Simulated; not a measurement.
# Tl3, PBE: a self-consistent calculation at fixed positions

Program: an electronic-structure code (development build), plane waves with its own PAW datasets. The cell is a crystal's, with a point defect. It was generated, and needn't be a real material.

## Input

Lengths are in Å, energies in eV and positions fractional. Keys for the starting density, mixing and convergence are left out.

```yaml
crystal:
  lattice:
    - [4.75749, 0.03185, 0.003585]
    - [0.03185, 4.717796, -0.016482]
    - [0.003585, -0.016482, 4.766226]
  atoms:
    - { symbol: Tl, position: [0.002265, 0.500686, 0.499114] }
    - { symbol: Tl, position: [0.498178, 0.988163, 0.488064] }
    - { symbol: Tl, position: [0.496763, 0.505129, 0.000911] }
kpoints:
  mp_grid: { grid: [4, 4, 4], shift: [0.5, 0.0, 0.5] }
magnetization:
  spin_polarized: false
scf:
  occupations: { method: fermi_dirac }
  lower_state_search: "off"
hamiltonian:
  pseudopotentials: { kind: paw }
  xc: pbe
basis:
  ecutwfc: 420
```

## Result

- Free energy: -34332.0315 eV per cell, -11444.0105 eV per atom (its zero depends on the PAW datasets)
- Energy extrapolated to zero smearing: -34331.9921 eV per cell
- Valence electrons: 39
- k-points at the start of the run: 32
- Spin: not polarised

Electrons near each atom are the smooth valence density's integral over a sphere (radii in Å: Tl 1.40). The spheres may overlap, only waves up to 11 Å⁻¹ are summed, and the values aren't ionic charges.

| Atom | Electrons |
|---|---|
| Tl 1 | 11.23 |
| Tl 2 | 11.22 |
| Tl 3 | 11.23 |

Long-wave Fourier components of the smooth valence density, as its integral over the cell times exp(-iG·r), in electrons:

| h k l | d, Å | Re | Im |
|---|---|---|---|
| 0 0 1 | 4.766 | -9.79 | -0.84 |
| 1 0 0 | 4.757 | -9.80 | -0.45 |
| 0 1 0 | 4.717 | -9.87 | 1.08 |
| 1 1 0 | 3.372 | -7.67 | -0.61 |
| 1 0 1 | 3.370 | -7.69 | 0.62 |
| 0 1 -1 | 3.365 | -7.68 | 0.13 |
| 1 0 -1 | 3.364 | -7.66 | -0.54 |
| 0 1 1 | 3.341 | -7.54 | -0.84 |
| 1 -1 0 | 3.327 | -7.60 | 0.96 |
| 1 1 -1 | 2.758 | 18.8 | -0.12 |
| 1 1 1 | 2.748 | 18.6 | 0.81 |
| 1 -1 1 | 2.736 | 18.6 | 0.34 |
| 1 -1 -1 | 2.721 | 18.4 | -0.58 |
| 0 0 2 | 2.383 | 15.4 | 0.77 |

This state isn't known to be the ground state.
